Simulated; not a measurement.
# Au3CsS2, PBE: a self-consistent calculation at fixed positions

Program: an electronic-structure code (development build), plane waves with its own PAW datasets. The cell is a known structure type with other elements put in, then strained and with its atoms displaced. It was generated, and needn't be a real material.

## Input

Lengths are in Å, energies in eV and positions fractional. Keys for the starting density, mixing and convergence are left out.

```yaml
crystal:
  lattice:
    - [5.939949, -0.008867, -0.002131]
    - [-2.977653, 5.14913, -0.002196]
    - [-0.001821, -0.003219, 5.082501]
  atoms:
    - { symbol: Au, position: [0.503704, 0.936343, 0.022798] }
    - { symbol: Au, position: [0.936332, 0.43463, 0.958] }
    - { symbol: Au, position: [0.49693, 0.543328, 0.991497] }
    - { symbol: Cs, position: [0.995969, 0.975066, 0.510215] }
    - { symbol: S, position: [0.663775, 0.347429, 0.370769] }
    - { symbol: S, position: [0.302313, 0.664398, 0.650583] }
kpoints:
  mp_grid: { grid: [4, 4, 4], shift: [0.0, 0.0, 0.0] }
magnetization:
  spin_polarized: false
scf:
  occupations: { method: fermi_dirac }
  lower_state_search: "off"
hamiltonian:
  pseudopotentials: { kind: paw }
  xc: pbe
basis:
  ecutwfc: 420
```

## Result

- Free energy: -46923.2498 eV per cell, -7820.5416 eV per atom (its zero depends on the PAW datasets)
- Energy extrapolated to zero smearing: -46923.2493 eV per cell
- Valence electrons: 78
- k-points at the start of the run: 36
- Spin: not polarised

Electrons near each atom are the smooth valence density's integral over a sphere (radii in Å: Au 1.40, Cs 1.40, S 1.32). The spheres may overlap, only waves up to 11 Å⁻¹ are summed, and the values aren't ionic charges.

| Atom | Electrons |
|---|---|
| Au 1 | 18.02 |
| Au 2 | 17.79 |
| Au 3 | 18.01 |
| Cs 4 | 6.71 |
| S 5 | 5.14 |
| S 6 | 5.38 |

Long-wave Fourier components of the smooth valence density, as the integral over the cell of the density times exp(-iG·r), in electrons:

| h k l | d, Å | Re | Im |
|---|---|---|---|
| 1 -1 0 | 5.151 | -14.1 | 9.80 |
| 0 1 0 | 5.145 | -14.4 | 5.21 |
| 1 0 0 | 5.138 | -15.0 | 6.05 |
| 0 0 1 | 5.082 | 35.1 | 3.46 |
| 0 1 -1 | 3.618 | -11.9 | 8.62 |
| 1 -1 1 | 3.618 | -17.9 | 9.09 |
| 1 -1 -1 | 3.618 | -10.4 | 12.3 |
| 1 0 -1 | 3.615 | -20.4 | -0.17 |
| 0 1 1 | 3.613 | -16.7 | -2.13 |
| 1 0 1 | 3.611 | -13.7 | 10.0 |
| 1 -2 0 | 2.974 | 0.56 | -2.37 |
| 2 -1 0 | 2.970 | -3.65 | -12.0 |
| 1 1 0 | 2.966 | 0.18 | -14.7 |
| 2 -2 0 | 2.575 | 25.5 | -3.12 |

This state isn't known to be the ground state.
